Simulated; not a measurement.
# Be2Gd2, PBE: a self-consistent calculation at fixed positions

Program: an electronic-structure code (development build), plane waves with its own PAW datasets. The cell is a known structure type with other elements put in, at an estimated volume. It was generated, and needn't be a real material.

## Input

Lengths are in Å, energies in eV and positions fractional. Keys for the starting density, mixing and convergence are left out.

```yaml
crystal:
  lattice:
    - [3.56532075, 0.0, 0.0]
    - [-1.78266087, 3.08766369, 0.0]
    - [0.0, 0.0, 5.78421559]
  atoms:
    - { symbol: Be, position: [0.33333, 0.66667, 0.0] }
    - { symbol: Be, position: [0.66666, 0.33333, 0.5] }
    - { symbol: Gd, position: [0.33333, 0.66667, 0.3771] }
    - { symbol: Gd, position: [0.66666, 0.33333, 0.8771] }
kpoints:
  mp_grid: { grid: [6, 6, 3], shift: [0.0, 0.0, 0.0] }
magnetization:
  spin_polarized: true
scf:
  occupations: { method: fermi_dirac }
hamiltonian:
  pseudopotentials: { kind: paw }
  xc: pbe
basis:
  ecutwfc: 420
```

## Result

- Free energy: -18839.6308 eV per cell, -4709.9077 eV per atom (its zero depends on the PAW datasets)
- Energy extrapolated to zero smearing: -18839.5668 eV per cell
- Valence electrons: 40
- k-points at the start of the run: 56 (the crystal's symmetry wasn't imposed)
- Spin: collinear
- Total spin moment of the cell: about 0.0 μB

Electrons near each atom are the smooth valence density's integral over a sphere (radii in Å: Be 1.31, Gd 1.40). The spheres may overlap, only waves up to 11 Å⁻¹ are summed, and the values aren't ionic charges. The spin moments are the program's own, from other spheres that don't overlap.

| Atom | Electrons | Spin moment, μB |
|---|---|---|
| Be 1 | 2.98 | 0.04 |
| Be 2 | 2.98 | -0.04 |
| Gd 3 | 16.41 | -6.77 |
| Gd 4 | 16.41 | 6.77 |

Long-wave Fourier components of the smooth valence density, as its integral over the cell times exp(-iG·r), in electrons:

| h k l | d, Å | Re | Im |
|---|---|---|---|
| 0 1 0 | 3.088 | -11.4 | 0.00 |
| 1 -1 0 | 3.088 | -11.4 | 0.00 |
| 1 0 0 | 3.088 | -11.4 | 0.00 |
| 0 0 2 | 2.892 | 1.78 | 20.1 |
| 0 1 1 | 2.724 | 11.5 | -10.9 |
| 0 1 -1 | 2.724 | -11.5 | -10.9 |
| 1 -1 1 | 2.724 | 11.5 | -10.9 |
| 1 -1 -1 | 2.724 | -11.5 | -10.9 |
| 1 0 1 | 2.724 | -11.5 | 10.9 |
| 1 0 -1 | 2.724 | 11.5 | 10.9 |
| 0 1 2 | 2.111 | -0.28 | -7.10 |
| 0 1 -2 | 2.111 | -0.28 | 7.10 |
| 1 -1 2 | 2.111 | -0.28 | -7.10 |
| 1 -1 -2 | 2.111 | -0.28 | 7.10 |

This state isn't known to be the ground state.
